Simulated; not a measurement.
# Zn10Lu2, a composed functional: a self-consistent calculation at fixed positions

Program: an electronic-structure code (development build), plane waves with its own PAW datasets. The cell is a known structure type with other elements put in, at an estimated volume, with no exact symmetry. It was generated, and needn't be a real material.

## Input

Lengths are in Å, energies in eV and positions fractional. Keys for the starting density, mixing and convergence are left out.

```yaml
crystal:
  lattice:
    - [5.47616464, -0.00543043, -0.03170547]
    - [-2.74278504, 4.79216698, -0.01204086]
    - [-0.05236917, -0.05320157, 8.89498006]
  atoms:
    - { symbol: Zn, position: [0.295528, 0.63581, 0.629927] }
    - { symbol: Zn, position: [0.673819, 0.335031, 0.136406] }
    - { symbol: Zn, position: [0.116297, 0.79285, 0.950794] }
    - { symbol: Zn, position: [0.299286, 0.15218, 0.481958] }
    - { symbol: Zn, position: [0.163062, 0.325206, 0.971089] }
    - { symbol: Zn, position: [0.837384, 0.186259, 0.450204] }
    - { symbol: Zn, position: [0.652096, 0.812986, 0.982099] }
    - { symbol: Zn, position: [0.798246, 0.652095, 0.449616] }
    - { symbol: Zn, position: [0.027403, 0.044959, 0.169353] }
    - { symbol: Zn, position: [0.005869, 0.027289, 0.69525] }
    - { symbol: Lu, position: [0.354175, 0.686477, 0.25249] }
    - { symbol: Lu, position: [0.699245, 0.304392, 0.76646] }
kpoints:
  mp_grid: { grid: [4, 4, 2], shift: [0.0, 0.5, 0.0] }
magnetization:
  spin_polarized: false
scf:
  occupations: { method: fermi_dirac }
  lower_state_search: "off"
hamiltonian:
  pseudopotentials: { kind: paw }
  xc: { exchange: r2scan, correlation: pbesol }
basis:
  ecutwfc: 500
```

## Result

- Free energy: -62815.6513 eV per cell, -5234.6376 eV per atom (its zero depends on the PAW datasets)
- Energy extrapolated to zero smearing: -62815.5568 eV per cell
- Valence electrons: 170
- k-points at the start of the run: 16
- Spin: not polarised

Electrons near each atom are the smooth valence density's integral over a sphere (radii in Å: Zn 1.40, Lu 1.40). The spheres may overlap, only waves up to 11 Å⁻¹ are summed, and the values aren't ionic charges.

| Atom | Electrons |
|---|---|
| Zn 1 | 10.96 |
| Zn 2 | 10.99 |
| Zn 3 | 11.24 |
| Zn 4 | 11.25 |
| Zn 5 | 11.37 |
| Zn 6 | 11.19 |
| Zn 7 | 11.33 |
| Zn 8 | 11.13 |
| Zn 9 | 11.42 |
| Zn 10 | 11.27 |
| Lu 11 | 22.72 |
| Lu 12 | 22.73 |

Long-wave Fourier components of the smooth valence density, as its integral over the cell times exp(-iG·r), in electrons:

| h k l | d, Å | Re | Im |
|---|---|---|---|
| 0 0 1 | 8.894 | 3.81 | -1.21 |
| 0 1 0 | 4.789 | -1.19 | -5.37 |
| 1 -1 0 | 4.758 | -4.78 | 8.12 |
| 1 0 0 | 4.750 | 5.76 | 1.95 |
| 0 0 2 | 4.447 | -2.25 | -4.34 |
| 0 1 -1 | 4.238 | -21.3 | 3.44 |
| 1 0 -1 | 4.218 | 17.0 | -9.08 |
| 1 -1 -1 | 4.203 | -16.2 | 8.96 |
| 0 1 1 | 4.196 | 20.9 | 6.28 |
| 1 -1 1 | 4.188 | 16.5 | -2.55 |
| 1 0 1 | 4.162 | -13.8 | 8.06 |
| 0 1 -2 | 3.278 | 10.6 | 6.07 |
| 1 0 -2 | 3.272 | 21.9 | -2.16 |
| 1 -1 -2 | 3.256 | 18.1 | 0.59 |

This state isn't known to be the ground state.
